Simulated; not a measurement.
# AgNi2Ge2, a composed functional: a self-consistent calculation at fixed positions

Program: an electronic-structure code (development build), plane waves with its own PAW datasets. The cell is a known structure type with other elements put in, then strained and with its atoms displaced. It was generated, and needn't be a real material.

## Input

Lengths are in Å, energies in eV and positions fractional. Keys for the starting density, mixing and convergence are left out.

```yaml
crystal:
  lattice:
    - [-0.061874, 4.033698, 0.019548]
    - [3.878703, -0.061874, 0.039243]
    - [1.863188, 1.963384, -4.467156]
  atoms:
    - { symbol: Ag, position: [0.016076, 0.028367, 0.992747] }
    - { symbol: Ni, position: [0.768686, 0.219354, 0.499075] }
    - { symbol: Ni, position: [0.261668, 0.713284, 0.492255] }
    - { symbol: Ge, position: [0.350833, 0.375213, 0.262007] }
    - { symbol: Ge, position: [0.61762, 0.595761, 0.749439] }
kpoints:
  mp_grid: { grid: [3, 3, 3], shift: [0, 0, 0] }
magnetization:
  spin_polarized: false
scf:
  occupations: { method: cold, width: 0.0403 }
hamiltonian:
  pseudopotentials: { kind: paw }
  xc:
    exchange: pbe
    correlation: pbe
    exx: [{ coeff: 0.244, omega: 0.823 }, { coeff: 0.083 }]
basis:
  ecutwfc: 420
```

## Result

The hybrid ran on the mesh above. Its free energy and density were then corrected to a 5×5×4 mesh, by adding the change that a PBE run showed between the two meshes.

- Free energy: -27859.8203 eV per cell, -5571.9641 eV per atom (its zero depends on the PAW datasets)
- Valence electrons: 83
- k-points at the start of the run: 14
- Spin: not polarised

Electrons near each atom are the smooth valence density's integral over a sphere (radii in Å: Ag 1.40, Ni 1.38, Ge 1.40). The spheres may overlap, only waves up to 11 Å⁻¹ are summed, and the values aren't ionic charges.

| Atom | Electrons |
|---|---|
| Ag 1 | 18.02 |
| Ni 2 | 18.15 |
| Ni 3 | 18.22 |
| Ge 4 | 13.72 |
| Ge 5 | 13.45 |

Long-wave Fourier components of the smooth valence density, as its integral over the cell times exp(-iG·r), in electrons:

| h k l | d, Å | Re | Im |
|---|---|---|---|
| 0 0 1 | 4.496 | -16.8 | -0.12 |
| 1 0 0 | 3.693 | 0.63 | -2.93 |
| 1 0 1 | 3.665 | -2.34 | -1.67 |
| 0 1 0 | 3.587 | -2.88 | -4.12 |
| 0 1 1 | 3.534 | 2.32 | -2.28 |
| 1 -1 0 | 2.840 | 5.24 | 9.20 |
| 1 1 1 | 2.752 | 3.72 | -3.69 |
| 1 0 -1 | 2.417 | 23.2 | 0.23 |
| 1 -1 1 | 2.409 | 35.4 | -5.49 |
| 0 1 -1 | 2.395 | 21.2 | -0.94 |
| 1 0 2 | 2.394 | 24.1 | 0.17 |
| 1 -1 -1 | 2.393 | 30.0 | -7.75 |
| 1 1 0 | 2.370 | 34.2 | 0.04 |
| 0 1 2 | 2.348 | 22.1 | -1.05 |

This state isn't known to be the ground state.
